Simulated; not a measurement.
# Pt4K2, PBE: a self-consistent calculation at fixed positions

Program: an electronic-structure code (development build), plane waves with its own PAW datasets. The cell is a known structure type with other elements put in, then strained and with its atoms displaced. It was generated, and needn't be a real material.

## Input

Lengths are in Å, energies in eV and positions fractional. Keys for the starting density, mixing and convergence are left out.

```yaml
crystal:
  lattice:
    - [-0.023958, 4.036555, 4.035353]
    - [4.016255, -0.02088, 4.032274]
    - [4.003052, 4.020274, -0.007677]
  atoms:
    - { symbol: Pt, position: [0.655151, 0.604269, 0.615877] }
    - { symbol: Pt, position: [0.116821, 0.631765, 0.640592] }
    - { symbol: Pt, position: [0.621409, 0.623941, 0.125384] }
    - { symbol: Pt, position: [0.630073, 0.159629, 0.597448] }
    - { symbol: K, position: [0.006894, 0.003624, 0.983968] }
    - { symbol: K, position: [0.283901, 0.210723, 0.250498] }
kpoints:
  mp_grid: { grid: [4, 4, 4], shift: [0.5, 0.0, 0.5] }
magnetization:
  spin_polarized: false
scf:
  occupations: { method: fermi_dirac }
  lower_state_search: "off"
hamiltonian:
  pseudopotentials: { kind: paw }
  xc: pbe
basis:
  ecutwfc: 420
```

## Result

- Free energy: -53168.3688 eV per cell, -8861.3948 eV per atom (its zero depends on the PAW datasets)
- Energy extrapolated to zero smearing: -53168.3177 eV per cell
- Valence electrons: 90
- k-points at the start of the run: 32
- Spin: not polarised

Electrons near each atom are the smooth valence density's integral over a sphere (radii in Å: Pt 1.40, K 1.40). The spheres may overlap, only waves up to 11 Å⁻¹ are summed, and the values aren't ionic charges.

| Atom | Electrons |
|---|---|
| Pt 1 | 16.82 |
| Pt 2 | 16.80 |
| Pt 3 | 16.82 |
| Pt 4 | 16.84 |
| K 5 | 7.92 |
| K 6 | 7.93 |

Long-wave Fourier components of the smooth valence density, as its integral over the cell times exp(-iG·r), in electrons:

| h k l | d, Å | Re | Im |
|---|---|---|---|
| 1 0 0 | 4.673 | -12.3 | 15.9 |
| 0 1 0 | 4.668 | -15.3 | 10.7 |
| 0 0 1 | 4.648 | -14.8 | 12.7 |
| 1 1 1 | 4.636 | -15.1 | -11.9 |
| 1 0 1 | 4.039 | 0.61 | 1.95 |
| 1 1 0 | 4.038 | 2.80 | -1.01 |
| 0 1 1 | 4.021 | 1.33 | -0.67 |
| 1 -1 0 | 2.863 | 8.67 | -8.25 |
| 0 1 -1 | 2.857 | 10.0 | 5.78 |
| 2 1 1 | 2.854 | 9.48 | 0.81 |
| 1 0 -1 | 2.853 | 8.91 | -8.10 |
| 1 2 1 | 2.845 | 9.69 | 2.06 |
| 1 1 2 | 2.837 | 9.14 | -0.95 |
| 1 -1 1 | 2.441 | 18.1 | -11.6 |

This state isn't known to be the ground state.
